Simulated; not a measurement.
# C6N2Br2, r2SCAN: a self-consistent calculation at fixed positions

Program: an electronic-structure code (development build), plane waves with its own PAW datasets. The cell is strained, with displaced atoms. It was generated, and needn't be a real material.

## Input

Lengths are in Å, energies in eV and positions fractional. Keys for the starting density, mixing and convergence are left out.

```yaml
crystal:
  lattice:
    - [5.028791, 0.028967, -0.003782]
    - [0.035098, 6.084153, -0.033104]
    - [-0.616426, -0.036623, 6.112588]
  atoms:
    - { symbol: C, position: [0.032308, 0.250936, 0.74526] }
    - { symbol: C, position: [0.965493, 0.747774, 0.256882] }
    - { symbol: C, position: [0.888476, 0.252345, 0.879952] }
    - { symbol: C, position: [0.110934, 0.748178, 0.12013] }
    - { symbol: C, position: [0.721551, 0.252411, 0.038512] }
    - { symbol: C, position: [0.281068, 0.747778, 0.957887] }
    - { symbol: "N", position: [0.578362, 0.248464, 0.175025] }
    - { symbol: "N", position: [0.42186, 0.747513, 0.823578] }
    - { symbol: Br, position: [0.248677, 0.25236, 0.52724] }
    - { symbol: Br, position: [0.751, 0.75346, 0.471382] }
kpoints:
  mp_grid: { grid: [4, 3, 3], shift: [0.5, 0.5, 0.5] }
magnetization:
  spin_polarized: false
scf:
  occupations: { method: fermi_dirac, width: 0.0107 }
  lower_state_search: "off"
hamiltonian:
  pseudopotentials: { kind: paw }
  xc: r2scan
basis:
  ecutwfc: 500
```

## Result

- Free energy: -7857.0683 eV per cell, -785.7068 eV per atom (its zero depends on the PAW datasets)
- Energy extrapolated to zero smearing: -7857.0683 eV per cell
- Valence electrons: 48
- k-points at the start of the run: 18
- Spin: not polarised

Electrons near each atom are the smooth valence density's integral over a sphere (radii in Å: C 1.06, N 1.02, Br 1.40). The spheres may overlap, only waves up to 11 Å⁻¹ are summed, and the values aren't ionic charges.

| Atom | Electrons |
|---|---|
| C 1 | 4.56 |
| C 2 | 4.55 |
| C 3 | 4.94 |
| C 4 | 4.84 |
| C 5 | 5.04 |
| C 6 | 5.06 |
| N 7 | 5.26 |
| N 8 | 5.32 |
| Br 9 | 6.23 |
| Br 10 | 6.27 |

Long-wave Fourier components of the smooth valence density, as the integral over the cell of the density times exp(-iG·r), in electrons:

| h k l | d, Å | Re | Im |
|---|---|---|---|
| 0 0 1 | 6.112 | 4.54 | 0.04 |
| 0 1 0 | 6.084 | -0.25 | 0.00 |
| 1 0 0 | 5.003 | 2.48 | 0.07 |
| 0 1 -1 | 4.335 | -3.02 | 0.02 |
| 0 1 1 | 4.288 | 2.64 | -0.20 |
| 1 0 -1 | 4.078 | -6.02 | 0.09 |
| 1 1 0 | 3.884 | 3.59 | 0.11 |
| 1 -1 0 | 3.845 | -3.76 | 0.24 |
| 1 0 1 | 3.693 | 3.36 | 0.01 |
| 1 1 -1 | 3.413 | 1.51 | -0.36 |
| 1 -1 -1 | 3.363 | -1.46 | -0.03 |
| 1 1 1 | 3.158 | 27.0 | 0.07 |
| 1 -1 1 | 3.155 | -27.0 | -0.08 |
| 0 0 2 | 3.056 | 0.79 | 0.18 |

This state isn't known to be the ground state.
